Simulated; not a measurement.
# H2Y2C, r2SCAN: a self-consistent calculation at fixed positions

Program: an electronic-structure code (development build), plane waves with its own PAW datasets. The cell matches entry 1531885 of the Crystallography Open Database, at 1.009 times its volume per atom.

## Input

Lengths are in Å, energies in eV and positions fractional. Keys for the starting density, mixing and convergence are left out.

```yaml
crystal:
  lattice:
    - [1.83321, 3.175211, 0.0]
    - [-1.83321, 3.175211, 0.0]
    - [0.0, 0.0, 6.015052]
  atoms:
    - { symbol: H, position: [0.3333, 0.3334, 0.607] }
    - { symbol: H, position: [0.6667, 0.6666, 0.393] }
    - { symbol: "Y", position: [0.3333, 0.3334, 0.2265] }
    - { symbol: "Y", position: [0.6667, 0.6666, 0.7735] }
    - { symbol: C, position: [0.0, 0.0, 0.0] }
kpoints:
  mp_grid: { grid: [6, 6, 3], shift: [0.0, 0.0, 0.5] }
magnetization:
  spin_polarized: false
scf:
  occupations: { method: fermi_dirac }
  lower_state_search: "off"
hamiltonian:
  pseudopotentials: { kind: paw }
  xc: r2scan
basis:
  ecutwfc: 500
```

## Result

- Free energy: -8006.4387 eV per cell, -1601.2877 eV per atom (its zero depends on the PAW datasets)
- Energy extrapolated to zero smearing: -8006.4331 eV per cell
- Valence electrons: 28
- k-points at the start of the run: 34
- Spin: not polarised

Electrons near each atom are the smooth valence density's integral over a sphere (radii in Å: H 0.66, Y 1.40, C 1.06). The spheres may overlap, only waves up to 11 Å⁻¹ are summed, and the values aren't ionic charges.

| Atom | Electrons |
|---|---|
| H 1 | 0.69 |
| H 2 | 0.69 |
| Y 3 | 8.91 |
| Y 4 | 8.91 |
| C 5 | 3.70 |

Long-wave Fourier components of the smooth valence density, as its integral over the cell times exp(-iG·r), in electrons:

| h k l | d, Å | Re | Im |
|---|---|---|---|
| 0 0 1 | 6.015 | 4.90 | 0.00 |
| 0 1 0 | 3.175 | -3.78 | 0.00 |
| 1 0 0 | 3.175 | -3.77 | 0.00 |
| 1 1 0 | 3.175 | -3.77 | 0.00 |
| 0 0 2 | 3.007 | -7.23 | 0.00 |
| 0 1 1 | 2.808 | -5.31 | 0.00 |
| 0 1 -1 | 2.808 | 9.77 | 0.00 |
| 1 0 1 | 2.808 | -5.31 | 0.00 |
| 1 0 -1 | 2.808 | 9.77 | 0.00 |
| 1 1 1 | 2.808 | 9.77 | 0.00 |
| 1 1 -1 | 2.808 | -5.31 | 0.00 |
| 0 1 2 | 2.183 | 1.87 | 0.00 |
| 0 1 -2 | 2.183 | 7.14 | 0.00 |
| 1 0 2 | 2.183 | 1.87 | 0.00 |

This state isn't known to be the ground state.
